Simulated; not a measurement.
# Ir3ScSi, r2SCAN: a self-consistent calculation at fixed positions

Program: an electronic-structure code (development build), plane waves with its own PAW datasets. The cell is a known structure type with other elements put in, then strained and with its atoms displaced. It was generated, and needn't be a real material.

## Input

Lengths are in Å, energies in eV and positions fractional. Keys for the starting density, mixing and convergence are left out.

```yaml
crystal:
  lattice:
    - [4.138747, 0.003931, -0.128321]
    - [0.003931, 4.206877, 0.076079]
    - [-0.128321, 0.076079, 4.21106]
  atoms:
    - { symbol: Ir, position: [0.993906, 0.493442, 0.494173] }
    - { symbol: Ir, position: [0.503624, 0.989131, 0.48616] }
    - { symbol: Ir, position: [0.504005, 0.505868, 0.983528] }
    - { symbol: Sc, position: [0.003864, 0.978348, 0.997767] }
    - { symbol: Si, position: [0.499917, 0.491456, 0.492287] }
kpoints:
  mp_grid: { grid: [4, 4, 4], shift: [0.0, 0.0, 0.5] }
magnetization:
  spin_polarized: false
scf:
  occupations: { method: fermi_dirac, width: 0.0135 }
  lower_state_search: "off"
hamiltonian:
  pseudopotentials: { kind: paw }
  xc: r2scan
basis:
  ecutwfc: 500
```

## Result

- Free energy: -38625.1888 eV per cell, -7725.0378 eV per atom (its zero depends on the PAW datasets)
- Energy extrapolated to zero smearing: -38625.1888 eV per cell
- Valence electrons: 66
- k-points at the start of the run: 32
- Spin: not polarised

Electrons near each atom are the smooth valence density's integral over a sphere (radii in Å: Ir 1.40, Sc 1.40, Si 1.40). The spheres may overlap, only waves up to 11 Å⁻¹ are summed, and the values aren't ionic charges.

| Atom | Electrons |
|---|---|
| Ir 1 | 16.58 |
| Ir 2 | 16.51 |
| Ir 3 | 16.52 |
| Sc 4 | 9.50 |
| Si 5 | 7.12 |

Long-wave Fourier components of the smooth valence density, as its integral over the cell times exp(-iG·r), in electrons:

| h k l | d, Å | Re | Im |
|---|---|---|---|
| 0 1 0 | 4.205 | -7.11 | 1.81 |
| 0 0 1 | 4.203 | -7.03 | -0.25 |
| 1 0 0 | 4.133 | -6.93 | 0.91 |
| 1 0 -1 | 3.042 | -2.66 | -0.11 |
| 0 1 1 | 3.028 | -2.63 | -0.39 |
| 1 1 0 | 2.953 | -2.67 | -1.10 |
| 1 -1 0 | 2.942 | -2.68 | -0.02 |
| 0 1 -1 | 2.920 | -2.60 | 2.38 |
| 1 0 1 | 2.860 | -2.60 | -0.89 |
| 1 -1 -1 | 2.493 | 28.6 | -3.35 |
| 1 1 -1 | 2.437 | 27.9 | -0.78 |
| 1 1 1 | 2.395 | 27.3 | 2.83 |
| 1 -1 1 | 2.336 | 26.4 | 0.38 |
| 0 2 0 | 2.102 | 22.9 | 2.08 |

This state isn't known to be the ground state.
